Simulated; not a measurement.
# KCdCl3, PBE: a self-consistent calculation at fixed positions

Program: an electronic-structure code (development build), plane waves with its own PAW datasets. The cell is a known structure type with other elements put in, then strained and with its atoms displaced. It was generated, and needn't be a real material.

## Input

Lengths are in Å, energies in eV and positions fractional. Keys for the starting density, mixing and convergence are left out.

```yaml
crystal:
  lattice:
    - [4.917467, 0.017525, -0.009543]
    - [0.017525, 4.964255, -0.024804]
    - [-0.009543, -0.024804, 4.907164]
  atoms:
    - { symbol: K, position: [0.996493, 0.992135, 0.9949] }
    - { symbol: Cd, position: [0.516328, 0.504107, 0.488021] }
    - { symbol: Cl, position: [0.988128, 0.498245, 0.501218] }
    - { symbol: Cl, position: [0.513981, 0.005796, 0.500242] }
    - { symbol: Cl, position: [0.498647, 0.487248, 0.998003] }
kpoints:
  mp_grid: { grid: [4, 4, 4], shift: [0.5, 0.0, 0.5] }
magnetization:
  spin_polarized: false
scf:
  occupations: { method: fermi_dirac }
  lower_state_search: "off"
hamiltonian:
  pseudopotentials: { kind: paw }
  xc: pbe
basis:
  ecutwfc: 420
```

## Result

- Free energy: -13037.1049 eV per cell, -2607.4210 eV per atom (its zero depends on the PAW datasets)
- Energy extrapolated to zero smearing: -13037.1049 eV per cell
- Valence electrons: 50
- k-points at the start of the run: 32
- Spin: not polarised

Electrons near each atom are the smooth valence density's integral over a sphere (radii in Å: K 1.40, Cd 1.40, Cl 1.28). The spheres may overlap, only waves up to 11 Å⁻¹ are summed, and the values aren't ionic charges.

| Atom | Electrons |
|---|---|
| K 1 | 7.79 |
| Cd 2 | 18.94 |
| Cl 3 | 6.34 |
| Cl 4 | 6.31 |
| Cl 5 | 6.32 |

Long-wave Fourier components of the smooth valence density, as its integral over the cell times exp(-iG·r), in electrons:

| h k l | d, Å | Re | Im |
|---|---|---|---|
| 0 1 0 | 4.964 | -15.5 | 0.07 |
| 1 0 0 | 4.917 | -15.3 | 2.73 |
| 0 0 1 | 4.907 | -15.4 | -0.93 |
| 0 1 -1 | 3.507 | 16.0 | -1.46 |
| 1 1 0 | 3.506 | 16.0 | -0.94 |
| 1 -1 0 | 3.481 | 16.0 | -1.64 |
| 1 0 -1 | 3.480 | 15.8 | -3.36 |
| 0 1 1 | 3.472 | 16.0 | 0.97 |
| 1 0 1 | 3.467 | 16.0 | -0.85 |
| 1 1 -1 | 2.866 | 1.95 | 3.00 |
| 1 -1 1 | 2.845 | 1.63 | -0.13 |
| 1 1 1 | 2.839 | 1.56 | 1.36 |
| 1 -1 -1 | 2.833 | 1.71 | 1.49 |
| 0 2 0 | 2.482 | 23.3 | 0.07 |

This state isn't known to be the ground state.
